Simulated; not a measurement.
# In2MnTe4, PBE with spin-orbit coupling: a self-consistent calculation at fixed positions

Program: an electronic-structure code (development build), plane waves with its own PAW datasets. The cell is a known structure type with other elements put in, at an estimated volume. It was generated, and needn't be a real material.

## Input

Lengths are in Å, energies in eV and positions fractional. Keys for the starting density, mixing and convergence are left out.

```yaml
crystal:
  lattice:
    - [0.0, 6.072391, 0.0]
    - [6.072391, 0.0, 0.0]
    - [3.036196, 3.036196, -6.070407]
  atoms:
    - { symbol: In, position: [0.5, 0.5, 0.0] }
    - { symbol: In, position: [0.75, 0.25, 0.5] }
    - { symbol: Mn, position: [0.0, 0.0, 0.0], spin: 4.5, spin_axis: [0.58546, 0.77238, 0.24631] }
    - { symbol: Te, position: [0.375, 0.375, 0.75] }
    - { symbol: Te, position: [0.625, 0.125, 0.25] }
    - { symbol: Te, position: [0.875, 0.875, 0.75] }
    - { symbol: Te, position: [0.125, 0.625, 0.25] }
kpoints:
  mp_grid: { grid: [4, 4, 3], shift: [0.0, 0.0, 0.0] }
magnetization:
  noncollinear: true
  spin_orbit: true
scf:
  occupations: { method: gaussian, width: 0.0106 }
hamiltonian:
  pseudopotentials: { kind: paw_fr }
  xc: pbe
basis:
  ecutwfc: 420
```

## Result

- Free energy: -43029.6244 eV per cell, -6147.0892 eV per atom (its zero depends on the PAW datasets)
- Energy extrapolated to zero smearing: -43029.6244 eV per cell
- Valence electrons: 105
- k-points at the start of the run: 48
- Spin: spinor wavefunctions
- Total spin moment of the cell: about (-0.4, -0.4, 5.0) μB

Electrons near each atom are the smooth valence density's integral over a sphere (radii in Å: In 1.40, Mn 1.40, Te 1.40). The spheres may overlap, only waves up to 11 Å⁻¹ are summed, and the values aren't ionic charges. The spin moments are the program's own, under a smooth weight round each atom that overlaps its neighbours', so an atom can show some of a neighbour's spin and they needn't add up to the total.

| Atom | Electrons | Spin moment (x, y, z), μB |
|---|---|---|
| In 1 | 11.71 | 0.00, 0.00, 0.04 |
| In 2 | 11.72 | 0.00, 0.00, 0.03 |
| Mn 3 | 14.16 | -0.29, -0.30, 3.80 |
| Te 4 | 14.29 | 0.00, -0.01, 0.05 |
| Te 5 | 14.29 | 0.00, 0.00, 0.05 |
| Te 6 | 14.29 | 0.00, 0.00, 0.05 |
| Te 7 | 14.29 | 0.00, 0.00, 0.05 |

Long-wave Fourier components of the smooth valence density, as the integral over the cell of the density times exp(-iG·r), in electrons:

| h k l | d, Å | Re | Im |
|---|---|---|---|
| 0 0 1 | 6.070 | 13.4 | 0.00 |
| 0 1 1 | 5.431 | 2.47 | 10.6 |
| 1 0 1 | 5.431 | 2.47 | -10.6 |
| 0 1 0 | 5.431 | 2.47 | -10.6 |
| 1 0 0 | 5.431 | 2.47 | 10.6 |
| 1 -1 0 | 4.294 | 12.1 | 0.00 |
| 1 1 1 | 4.294 | 12.1 | 0.00 |
| 1 1 2 | 3.506 | 28.3 | -42.6 |
| 1 -1 1 | 3.506 | 28.3 | 42.6 |
| 1 -1 -1 | 3.506 | 28.3 | -42.6 |
| 1 1 0 | 3.506 | 28.3 | 42.6 |
| 0 1 2 | 3.368 | 2.80 | -8.13 |
| 1 0 2 | 3.368 | 2.80 | 8.13 |
| 0 1 -1 | 3.368 | 2.80 | 8.13 |

This state isn't known to be the ground state.
